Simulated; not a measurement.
# MoCs2F6, PBE +U: a self-consistent calculation at fixed positions

Program: an electronic-structure code (development build), plane waves with its own PAW datasets. The cell is a known structure type with other elements put in, at an estimated volume. It was generated, and needn't be a real material.

## Input

Lengths are in Å, energies in eV and positions fractional. Keys for the starting density, mixing and convergence are left out.

```yaml
crystal:
  lattice:
    - [0.0, 4.51659103, 4.51659103]
    - [4.51659103, 0.0, 4.51659103]
    - [4.51659103, 4.51659103, 0.0]
  atoms:
    - { symbol: Mo, position: [0.0, 0.0, 0.0], spin: 2.0 }
    - { symbol: Cs, position: [0.25, 0.25, 0.25] }
    - { symbol: Cs, position: [0.75, 0.75, 0.75] }
    - { symbol: F, position: [0.786765943, 0.213234057, 0.213234057] }
    - { symbol: F, position: [0.213234057, 0.786765943, 0.786765943] }
    - { symbol: F, position: [0.213234057, 0.786765943, 0.213234057] }
    - { symbol: F, position: [0.786765943, 0.213234057, 0.786765943] }
    - { symbol: F, position: [0.213234057, 0.213234057, 0.786765943] }
    - { symbol: F, position: [0.786765943, 0.786765943, 0.213234057] }
kpoints:
  mp_grid: { grid: [4, 4, 4], shift: [0.0, 0.0, 0.0] }
magnetization:
  spin_polarized: true
scf:
  occupations: { method: fermi_dirac }
hamiltonian:
  pseudopotentials: { kind: paw }
  xc: pbe
  hubbard:
    projectors: all-electron-ortho-atomic
    sites: [{ species: Mo, l: d, u_eff: 2.93 }]
basis:
  ecutwfc: 420
```

## Result

- Free energy: -21152.9760 eV per cell, -2350.3307 eV per atom (its zero depends on the PAW datasets)
- Energy extrapolated to zero smearing: -21152.9756 eV per cell
- Valence electrons: 74
- k-points at the start of the run: 36 (the crystal's symmetry wasn't imposed)
- Spin: collinear
- Total spin moment of the cell: about 2.0 μB

Electrons near each atom are the smooth valence density's integral over a sphere (radii in Å: Mo 1.40, Cs 1.40, F 0.96). The spheres may overlap, only waves up to 11 Å⁻¹ are summed, and the values aren't ionic charges. The spin moments are the program's own, from other spheres that don't overlap.

| Atom | Electrons | Spin moment, μB |
|---|---|---|
| Mo 1 | 13.50 | 1.04 |
| Cs 2 | 6.70 | 0.00 |
| Cs 3 | 6.70 | 0.00 |
| F 4 | 6.74 | 0.03 |
| F 5 | 6.74 | 0.03 |
| F 6 | 6.74 | 0.03 |
| F 7 | 6.74 | 0.03 |
| F 8 | 6.74 | 0.03 |
| F 9 | 6.74 | 0.03 |

Eigenvalues of the Hubbard occupation matrices (spin up; spin down):

- Mo 1 4d: 0.24 0.30 0.30 0.98 0.98; 0.18 0.18 0.21 0.28 0.28

Long-wave Fourier components of the smooth valence density, as its integral over the cell times exp(-iG·r), in electrons:

| h k l | d, Å | Re | Im |
|---|---|---|---|
| 0 0 1 | 5.215 | 19.8 | 0.00 |
| 0 1 0 | 5.215 | 19.8 | 0.00 |
| 1 0 0 | 5.215 | 19.8 | 0.00 |
| 1 1 1 | 5.215 | 19.8 | 0.00 |
| 0 1 1 | 4.517 | 13.6 | 0.00 |
| 1 0 1 | 4.517 | 13.6 | 0.00 |
| 1 1 0 | 4.517 | 13.6 | 0.00 |
| 1 2 1 | 3.194 | 5.85 | 0.00 |
| 2 1 1 | 3.194 | 5.72 | 0.00 |
| 0 1 -1 | 3.194 | 5.85 | 0.00 |
| 1 0 -1 | 3.194 | 5.72 | 0.00 |
| 1 1 2 | 3.194 | 5.72 | 0.00 |
| 1 -1 0 | 3.194 | 5.85 | 0.00 |
| 0 1 2 | 2.724 | 4.86 | 0.00 |

This state isn't known to be the ground state.
